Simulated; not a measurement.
# Ag2O4Fe2, PBE +U: a self-consistent calculation at fixed positions

Program: an electronic-structure code (development build), plane waves with its own PAW datasets. The cell matches entry 4331398 of the Crystallography Open Database, at 0.970 times its volume per atom.

## Input

Lengths are in Å, energies in eV and positions fractional. Keys for the starting density, mixing and convergence are left out.

```yaml
crystal:
  lattice:
    - [1.50414074, 0.86841348, 6.13383158]
    - [-1.50414074, 0.86841348, 6.13383158]
    - [0.0, -3.47367373, 12.26766317]
  atoms:
    - { symbol: Ag, position: [0.0, 0.0, 0.0] }
    - { symbol: Ag, position: [0.0, 0.0, 0.5] }
    - { symbol: O, position: [0.1112, 0.1112, 0.0556] }
    - { symbol: O, position: [0.1112, 0.1112, 0.5556] }
    - { symbol: O, position: [0.8888, 0.8888, 0.4444] }
    - { symbol: O, position: [0.8888, 0.8888, 0.9444] }
    - { symbol: Fe, position: [0.5, 0.5, 0.25], spin: -2.0 }
    - { symbol: Fe, position: [0.5, 0.5, 0.75], spin: 2.0 }
kpoints:
  mp_grid: { grid: [7, 7, 4], shift: [0.5, 0.5, 0.5] }
magnetization:
  spin_polarized: true
scf:
  occupations: { method: fermi_dirac }
hamiltonian:
  pseudopotentials: { kind: paw }
  xc: pbe
  hubbard:
    projectors: atomic
    sites: [{ species: Fe, l: d, u: 4.72, j: 0.8 }]
basis:
  ecutwfc: 420
```

## Result

- Free energy: -26404.6159 eV per cell, -3300.5770 eV per atom (its zero depends on the PAW datasets)
- Valence electrons: 94
- Spin: collinear
- Total spin moment of the cell: about 0.0 μB

Electrons near each atom are the smooth valence density's integral over a sphere (radii in Å: Ag 1.40, O 0.95, Fe 1.40). The spheres may overlap, only waves up to 11 Å⁻¹ are summed, and the values aren't ionic charges. The spin moments are the program's own, from other spheres that don't overlap.

| Atom | Electrons | Spin moment, μB |
|---|---|---|
| Ag 1 | 18.20 | 0.00 |
| Ag 2 | 18.20 | 0.00 |
| O 3 | 5.73 | -0.09 |
| O 4 | 5.73 | 0.09 |
| O 5 | 5.73 | -0.09 |
| O 6 | 5.73 | 0.09 |
| Fe 7 | 15.88 | -3.84 |
| Fe 8 | 15.88 | 3.84 |

Long-wave Fourier components of the smooth valence density, as its integral over the cell times exp(-iG·r), in electrons:

| h k l | d, Å | Re | Im |
|---|---|---|---|
| 1 1 2 | 6.134 | -6.00 | 0.00 |
| 2 2 4 | 3.067 | 39.4 | 0.00 |
| 0 0 2 | 2.579 | 14.1 | 0.00 |
| 0 1 0 | 2.579 | 14.1 | 0.00 |
| 1 0 0 | 2.579 | 14.1 | 0.00 |
| 1 1 0 | 2.507 | 44.3 | 0.00 |
| 0 1 2 | 2.507 | 44.3 | 0.00 |
| 1 0 2 | 2.507 | 44.3 | 0.00 |
| 1 1 4 | 2.267 | 24.9 | 0.00 |
| 1 2 2 | 2.267 | 24.9 | 0.00 |
| 2 1 2 | 2.267 | 24.9 | 0.00 |
| 2 2 2 | 2.126 | -11.8 | 0.00 |
| 1 2 4 | 2.126 | -11.8 | 0.00 |
| 2 1 4 | 2.126 | -11.8 | 0.00 |

This state isn't known to be the ground state.
